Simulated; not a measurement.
# SbMn3, a composed functional: a self-consistent calculation at fixed positions

Program: an electronic-structure code (development build), plane waves with its own PAW datasets. The cell is a crystal's, with a point defect. It was generated, and needn't be a real material.

## Input

Lengths are in Å, energies in eV and positions fractional. Keys for the starting density, mixing and convergence are left out.

```yaml
crystal:
  lattice:
    - [3.925762, 0.032954, 0.028777]
    - [0.032954, 3.926573, -0.002305]
    - [0.028777, -0.002305, 3.976805]
  atoms:
    - { symbol: Sb, position: [0.029706, 0.478655, 0.507693] }
    - { symbol: Mn, position: [0.529114, 0.94365, 0.567487], spin: 4.5 }
    - { symbol: Mn, position: [0.490029, 0.548996, 0.994371], spin: 4.5 }
    - { symbol: Mn, position: [0.969235, 0.079693, 0.948386], spin: 4.5 }
kpoints:
  mp_grid: { grid: [5, 5, 5], shift: [0, 0, 0] }
magnetization:
  spin_polarized: true
scf:
  occupations: { method: fermi_dirac, width: 0.037 }
hamiltonian:
  pseudopotentials: { kind: paw }
  xc: { preset: r2scan0, exx: 0.258 }
basis:
  ecutwfc: 500
```

## Result

- Free energy: -18205.1272 eV per cell, -4551.2818 eV per atom (its zero depends on the PAW datasets)
- Energy extrapolated to zero smearing: -18205.1270 eV per cell
- Valence electrons: 60
- k-points at the start of the run: 63
- Spin: collinear
- Total spin moment of the cell: about 3.4 μB

Electrons near each atom are the smooth valence density's integral over a sphere (radii in Å: Sb 1.40, Mn 1.40). The spheres may overlap, only waves up to 11 Å⁻¹ are summed, and the values aren't ionic charges. The spin moments are the program's own, from other spheres that don't overlap.

| Atom | Electrons | Spin moment, μB |
|---|---|---|
| Sb 1 | 13.59 | -0.01 |
| Mn 2 | 14.53 | -3.94 |
| Mn 3 | 14.49 | 3.79 |
| Mn 4 | 14.68 | 3.46 |

Long-wave Fourier components of the smooth valence density, as its integral over the cell times exp(-iG·r), in electrons:

| h k l | d, Å | Re | Im |
|---|---|---|---|
| 0 0 1 | 3.977 | 1.70 | 9.76 |
| 0 1 0 | 3.926 | -0.39 | 0.52 |
| 1 0 0 | 3.925 | -1.27 | 1.74 |
| 1 0 1 | 2.814 | -1.36 | 0.29 |
| 1 1 0 | 2.799 | 0.96 | -6.73 |
| 0 1 -1 | 2.796 | -1.33 | -9.54 |
| 0 1 1 | 2.792 | -1.20 | 2.28 |
| 1 0 -1 | 2.773 | 1.23 | 1.94 |
| 1 -1 0 | 2.753 | 0.36 | 17.5 |
| 1 1 1 | 2.299 | 32.0 | -4.45 |
| 1 1 -1 | 2.279 | 28.8 | -2.71 |
| 1 -1 1 | 2.275 | 23.3 | 1.20 |
| 1 -1 -1 | 2.252 | 30.5 | 3.02 |
| 0 0 2 | 1.988 | 24.2 | -1.02 |

This state isn't known to be the ground state.
